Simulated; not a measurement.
# Sr6Ge4N4, r2SCAN: a self-consistent calculation at fixed positions

Program: an electronic-structure code (development build), plane waves with its own PAW datasets. The cell is a slab in vacuum. It was generated, and needn't be a real material.

## Input

Lengths are in Å, energies in eV and positions fractional. Keys for the starting density, mixing and convergence are left out.

```yaml
crystal:
  lattice:
    - [3.902369, 0.0, 0.0]
    - [0.128693, -9.067419, 0.0]
    - [0.0, 0.0, 17.912913]
  atoms:
    - { symbol: Sr, position: [0.247299, 0.294917, 0.030523] }
    - { symbol: Sr, position: [0.736494, 0.626627, 0.086576] }
    - { symbol: Sr, position: [0.240693, 0.191659, 0.394771] }
    - { symbol: Sr, position: [0.738989, 0.289766, 0.226317] }
    - { symbol: Sr, position: [0.238618, 0.929432, 0.233742] }
    - { symbol: Sr, position: [0.738259, 0.56482, 0.38527] }
    - { symbol: Ge, position: [0.244449, 0.559625, 0.235262] }
    - { symbol: Ge, position: [0.745707, 0.925301, 0.383716] }
    - { symbol: Ge, position: [0.277741, 0.895538, 0.025276] }
    - { symbol: Ge, position: [0.762785, 0.005039, 0.08406] }
    - { symbol: "N", position: [0.224869, 0.419032, 0.31413] }
    - { symbol: "N", position: [0.717123, 0.069506, 0.299792] }
    - { symbol: "N", position: [0.250843, 0.455407, 0.150123] }
    - { symbol: "N", position: [0.732852, 0.033433, 0.472769] }
kpoints:
  mp_grid: { grid: [5, 2, 1], shift: [0.0, 0.5, 0.0] }
magnetization:
  spin_polarized: false
scf:
  occupations: { method: fermi_dirac, width: 0.0171 }
  lower_state_search: "off"
hamiltonian:
  pseudopotentials: { kind: paw }
  xc: r2scan
basis:
  ecutwfc: 500
```

## Result

- Free energy: -40086.1609 eV per cell, -2863.2972 eV per atom (its zero depends on the PAW datasets)
- Energy extrapolated to zero smearing: -40086.1513 eV per cell
- Valence electrons: 136
- k-points at the start of the run: 5
- Spin: not polarised

Electrons near each atom are the smooth valence density's integral over a sphere (radii in Å: Sr 1.40, Ge 1.40, N 1.02). The spheres may overlap, only waves up to 11 Å⁻¹ are summed, and the values aren't ionic charges.

| Atom | Electrons |
|---|---|
| Sr 1 | 8.00 |
| Sr 2 | 8.02 |
| Sr 3 | 8.11 |
| Sr 4 | 8.15 |
| Sr 5 | 8.05 |
| Sr 6 | 8.01 |
| Ge 7 | 13.64 |
| Ge 8 | 13.33 |
| Ge 9 | 12.92 |
| Ge 10 | 13.02 |
| N 11 | 4.81 |
| N 12 | 4.80 |
| N 13 | 4.87 |
| N 14 | 4.58 |

Long-wave Fourier components of the smooth valence density, as its integral over the cell times exp(-iG·r), in electrons:

| h k l | d, Å | Re | Im |
|---|---|---|---|
| 0 0 1 | 17.913 | 16.4 | -84.8 |
| 0 1 0 | 9.067 | 16.3 | 0.08 |
| 0 0 2 | 8.957 | 1.63 | 0.03 |
| 0 1 1 | 8.090 | -0.54 | 5.64 |
| 0 1 -1 | 8.090 | 2.23 | 5.53 |
| 0 1 2 | 6.372 | 28.0 | 9.14 |
| 0 1 -2 | 6.372 | 20.5 | -0.79 |
| 0 0 3 | 5.971 | 22.5 | -26.8 |
| 0 1 3 | 4.987 | 17.0 | -20.1 |
| 0 1 -3 | 4.987 | 7.13 | 23.7 |
| 0 2 0 | 4.534 | 34.9 | 8.93 |
| 0 0 4 | 4.478 | 3.94 | -12.8 |
| 0 2 1 | 4.395 | 0.92 | -13.4 |
| 0 2 -1 | 4.395 | -1.43 | 36.0 |

This state isn't known to be the ground state.
